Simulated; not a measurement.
# NiO2H, a composed functional: a self-consistent calculation at fixed positions

Program: an electronic-structure code (development build), plane waves with its own PAW datasets. The cell is a known structure type with other elements put in, at an estimated volume. It was generated, and needn't be a real material.

## Input

Lengths are in Å, energies in eV and positions fractional. Keys for the starting density, mixing and convergence are left out.

```yaml
crystal:
  lattice:
    - [2.870634, 0.0, 0.0]
    - [-1.435317, 2.486043, 0.0]
    - [-1.435317, 0.828678, 4.413516]
  atoms:
    - { symbol: Ni, position: [0.0, 0.0, 0.0], spin: 2.0 }
    - { symbol: O, position: [0.4051, 0.5949, 0.2153] }
    - { symbol: O, position: [0.5949, 0.4051, 0.7847] }
    - { symbol: H, position: [0.5, 0.5, 0.5] }
kpoints:
  mp_grid: { grid: [5, 5, 2], shift: [0, 0, 0] }
magnetization:
  spin_polarized: true
scf:
  occupations: { method: fermi_dirac }
hamiltonian:
  pseudopotentials: { kind: paw }
  xc: { preset: r2scan0, exx: 0.101 }
basis:
  ecutwfc: 500
```

## Result

The hybrid ran on the mesh above. Its free energy and density were then corrected to a 7×7×4 mesh, by adding the change that an r2SCAN run showed between the two meshes.

- Free energy: -6995.7152 eV per cell, -1748.9288 eV per atom (its zero depends on the PAW datasets)
- Valence electrons: 31
- Spin: collinear
- Total spin moment of the cell: about 1.0 μB

Electrons near each atom are the smooth valence density's integral over a sphere (radii in Å: Ni 1.38, O 0.95, H 0.66). The spheres may overlap, only waves up to 11 Å⁻¹ are summed, and the values aren't ionic charges. The spin moments are the program's own, from other spheres that don't overlap.

| Atom | Electrons | Spin moment, μB |
|---|---|---|
| Ni 1 | 18.69 | 1.04 |
| O 2 | 5.80 | -0.02 |
| O 3 | 5.80 | -0.02 |
| H 4 | 0.72 | 0.01 |

Long-wave Fourier components of the smooth valence density, as its integral over the cell times exp(-iG·r), in electrons:

| h k l | d, Å | Re | Im |
|---|---|---|---|
| 0 0 1 | 4.413 | 17.0 | 0.00 |
| 0 1 0 | 2.443 | 5.32 | 0.00 |
| 1 0 0 | 2.443 | 5.32 | 0.00 |
| 1 -1 -1 | 2.443 | 5.32 | 0.00 |
| 0 1 1 | 2.327 | 14.8 | 0.00 |
| 1 0 -1 | 2.327 | 14.7 | 0.00 |
| 1 -1 0 | 2.327 | 14.7 | 0.00 |
| 0 0 2 | 2.207 | 5.37 | 0.00 |
| 0 1 -1 | 1.988 | 6.34 | 0.00 |
| 1 0 1 | 1.988 | 6.34 | 0.00 |
| 1 -1 -2 | 1.988 | 6.34 | 0.00 |
| 0 1 2 | 1.812 | 14.5 | 0.00 |
| 1 0 -2 | 1.812 | 14.4 | 0.00 |
| 1 -1 1 | 1.812 | 14.4 | 0.00 |

This state isn't known to be the ground state.
